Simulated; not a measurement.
# AuLi2SbH6FeMg2, a composed functional: a self-consistent calculation at fixed positions

Program: an electronic-structure code (development build), plane waves with its own PAW datasets. The cell is a stack of two films. It was generated, and needn't be a real material.

## Input

Lengths are in Å, energies in eV and positions fractional. Keys for the starting density, mixing and convergence are left out.

```yaml
crystal:
  lattice:
    - [4.587908, -0.01745, 0.014491]
    - [2.278842, 4.005233, -0.003699]
    - [0.026431, -0.023051, 8.387138]
  atoms:
    - { symbol: Au, position: [0.259442, 0.647156, 0.051432] }
    - { symbol: Li, position: [0.293486, 0.673629, 0.38723] }
    - { symbol: Sb, position: [0.625884, 0.00677, 0.167766] }
    - { symbol: Li, position: [0.932495, 0.366623, 0.280249] }
    - { symbol: H, position: [0.487846, 0.614401, 0.83772] }
    - { symbol: H, position: [0.282262, 0.957943, 0.635276] }
    - { symbol: H, position: [0.819892, 0.984678, 0.605056] }
    - { symbol: H, position: [0.97629, 0.611914, 0.835197] }
    - { symbol: H, position: [0.011455, 0.113068, 0.840608] }
    - { symbol: H, position: [0.314099, 0.477504, 0.608628] }
    - { symbol: Fe, position: [0.160022, 0.793471, 0.733875] }
    - { symbol: Mg, position: [0.502012, 0.130138, 0.814446] }
    - { symbol: Mg, position: [0.818704, 0.468452, 0.609453] }
kpoints:
  mp_grid: { grid: [5, 5, 2], shift: [0.5, 0.0, 0.5] }
magnetization:
  spin_polarized: false
scf:
  occupations: { method: fermi_dirac }
  lower_state_search: "off"
hamiltonian:
  pseudopotentials: { kind: paw }
  xc: { exchange: rpbe, correlation: pbe }
basis:
  ecutwfc: 420
```

## Result

- Free energy: -28503.3714 eV per cell, -2192.5670 eV per atom (its zero depends on the PAW datasets)
- Energy extrapolated to zero smearing: -28503.3416 eV per cell
- Valence electrons: 82
- k-points at the start of the run: 25
- Spin: not polarised

Electrons near each atom are the smooth valence density's integral over a sphere (radii in Å: Au 1.40, Li 1.40, Sb 1.40, H 0.66, Fe 1.40, Mg 1.40). The spheres may overlap, only waves up to 11 Å⁻¹ are summed, and the values aren't ionic charges.

| Atom | Electrons |
|---|---|
| Au 1 | 17.88 |
| Li 2 | 2.60 |
| Sb 3 | 13.15 |
| Li 4 | 2.70 |
| H 5 | 0.70 |
| H 6 | 0.78 |
| H 7 | 0.64 |
| H 8 | 0.66 |
| H 9 | 0.69 |
| H 10 | 0.68 |
| Fe 11 | 16.82 |
| Mg 12 | 8.97 |
| Mg 13 | 8.85 |

Long-wave Fourier components of the smooth valence density, as its integral over the cell times exp(-iG·r), in electrons:

| h k l | d, Å | Re | Im |
|---|---|---|---|
| 0 0 1 | 8.387 | 15.4 | 12.0 |
| 0 0 2 | 4.194 | -13.8 | -20.5 |
| 0 1 0 | 4.014 | 1.28 | 17.4 |
| 1 0 0 | 3.996 | -4.03 | -12.4 |
| 1 1 0 | 3.970 | 12.6 | 16.4 |
| 0 1 -1 | 3.628 | 8.78 | 7.60 |
| 1 0 1 | 3.619 | -1.50 | -4.21 |
| 0 1 1 | 3.613 | 1.04 | 5.91 |
| 1 0 -1 | 3.596 | -18.1 | -18.9 |
| 1 1 1 | 3.592 | 7.23 | 26.0 |
| 1 1 -1 | 3.585 | 0.44 | 8.70 |
| 0 1 -2 | 2.908 | -24.7 | -2.74 |
| 1 0 2 | 2.905 | 3.51 | -5.26 |
| 0 1 2 | 2.892 | -7.81 | 5.25 |

This state isn't known to be the ground state.
